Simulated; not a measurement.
# YbSe, BLYP: a self-consistent calculation at fixed positions

Program: an electronic-structure code (development build), plane waves with its own PAW datasets. The cell is a known structure type with other elements put in, then strained and with its atoms displaced. It was generated, and needn't be a real material.

## Input

Lengths are in Å, energies in eV and positions fractional. Keys for the starting density, mixing and convergence are left out.

```yaml
crystal:
  lattice:
    - [0.015502, 2.892562, 2.943178]
    - [2.953234, 0.029795, 2.928885]
    - [3.007441, 2.932476, -0.024412]
  atoms:
    - { symbol: Yb, position: [0.441326, 0.473746, 0.468142] }
    - { symbol: Se, position: [0.02406, 0.013794, 0.958868] }
kpoints:
  mp_grid: { grid: [5, 5, 5], shift: [0.5, 0.0, 0.5] }
magnetization:
  spin_polarized: false
scf:
  occupations: { method: fermi_dirac }
  lower_state_search: "off"
hamiltonian:
  pseudopotentials: { kind: paw }
  xc: blyp
basis:
  ecutwfc: 420
```

## Result

- Free energy: -19302.0154 eV per cell, -9651.0077 eV per atom (its zero depends on the PAW datasets)
- Energy extrapolated to zero smearing: -19302.0022 eV per cell
- Valence electrons: 40
- k-points at the start of the run: 63
- Spin: not polarised

Electrons near each atom are the smooth valence density's integral over a sphere (radii in Å: Yb 1.40, Se 1.40). The spheres may overlap, only waves up to 11 Å⁻¹ are summed, and the values aren't ionic charges.

| Atom | Electrons |
|---|---|
| Yb 1 | 22.16 |
| Se 2 | 15.27 |

Long-wave Fourier components of the smooth valence density, as its integral over the cell times exp(-iG·r), in electrons:

| h k l | d, Å | Re | Im |
|---|---|---|---|
| 0 0 1 | 3.439 | -5.86 | -0.48 |
| 1 1 1 | 3.402 | -1.26 | -11.6 |
| 1 0 0 | 3.377 | -4.74 | -8.15 |
| 0 1 0 | 3.356 | -5.58 | -3.91 |
| 0 1 1 | 2.972 | 26.1 | 7.74 |
| 1 1 0 | 2.948 | 24.6 | 5.74 |
| 1 0 1 | 2.897 | 24.3 | 9.85 |
| 1 0 -1 | 2.107 | 19.9 | -1.15 |
| 1 1 2 | 2.099 | 15.3 | 12.4 |
| 1 2 1 | 2.079 | 15.8 | 9.21 |
| 0 1 -1 | 2.070 | 19.9 | -3.15 |
| 2 1 1 | 2.063 | 13.5 | 9.97 |
| 1 -1 0 | 2.050 | 20.0 | 1.96 |
| 0 1 2 | 1.806 | -2.67 | -2.79 |

This state isn't known to be the ground state.
